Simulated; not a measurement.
# Lu4Se6, r2SCAN: a self-consistent calculation at fixed positions

Program: an electronic-structure code (development build), plane waves with its own PAW datasets. The cell is a known structure type with other elements put in, then strained and with its atoms displaced. It was generated, and needn't be a real material.

## Input

Lengths are in Å, energies in eV and positions fractional. Keys for the starting density, mixing and convergence are left out.

```yaml
crystal:
  lattice:
    - [-0.027706, 7.017801, -0.052059]
    - [6.101967, -3.532961, 0.053144]
    - [3.954413, 0.03316, -6.546911]
  atoms:
    - { symbol: Lu, position: [0.442586, 0.078872, 0.875633] }
    - { symbol: Lu, position: [0.640676, 0.086671, 0.378946] }
    - { symbol: Lu, position: [0.128987, 0.404612, 0.878544] }
    - { symbol: Lu, position: [0.267513, 0.395874, 0.382957] }
    - { symbol: Se, position: [0.084864, 0.977621, 0.01876] }
    - { symbol: Se, position: [0.911065, 0.986379, 0.507487] }
    - { symbol: Se, position: [0.246878, 0.671009, 0.50004] }
    - { symbol: Se, position: [0.432202, 0.684346, 0.993409] }
    - { symbol: Se, position: [0.749318, 0.341345, 0.997439] }
    - { symbol: Se, position: [0.58547, 0.350203, 0.494536] }
kpoints:
  mp_grid: { grid: [3, 4, 3], shift: [0.0, 0.0, 0.0] }
magnetization:
  spin_polarized: false
scf:
  occupations: { method: tetrahedron }
hamiltonian:
  pseudopotentials: { kind: paw }
  xc: r2scan
basis:
  ecutwfc: 500
```

## Result

- Free energy: -91858.3419 eV per cell, -9185.8342 eV per atom (its zero depends on the PAW datasets)
- Valence electrons: 196
- k-points at the start of the run: 19
- Spin: not polarised

Electrons near each atom are the smooth valence density's integral over a sphere (radii in Å: Lu 1.40, Se 1.40). The spheres may overlap, only waves up to 11 Å⁻¹ are summed, and the values aren't ionic charges.

| Atom | Electrons |
|---|---|
| Lu 1 | 23.30 |
| Lu 2 | 23.18 |
| Lu 3 | 23.11 |
| Lu 4 | 23.20 |
| Se 5 | 15.30 |
| Se 6 | 15.32 |
| Se 7 | 15.39 |
| Se 8 | 15.37 |
| Se 9 | 15.37 |
| Se 10 | 15.38 |

Long-wave Fourier components of the smooth valence density, as its integral over the cell times exp(-iG·r), in electrons:

| h k l | d, Å | Re | Im |
|---|---|---|---|
| 0 0 1 | 6.564 | -0.81 | 0.11 |
| 1 -1 0 | 5.865 | -23.0 | 24.7 |
| 1 0 0 | 5.787 | -22.3 | -26.8 |
| 0 1 1 | 5.782 | 0.06 | 1.38 |
| 0 1 0 | 5.225 | 2.39 | -41.3 |
| 1 0 1 | 5.167 | 19.3 | -6.26 |
| 1 -1 -1 | 5.133 | -21.0 | -4.91 |
| 1 -1 1 | 3.875 | -1.16 | -21.2 |
| 1 0 -1 | 3.816 | -4.73 | -16.5 |
| 0 1 2 | 3.790 | 40.4 | -0.48 |
| 1 -2 -1 | 3.525 | -0.79 | -74.7 |
| 2 -1 0 | 3.509 | 68.8 | 0.33 |
| 1 1 1 | 3.501 | 0.38 | -75.7 |
| 0 1 -1 | 3.337 | 2.48 | 3.21 |

This state isn't known to be the ground state.
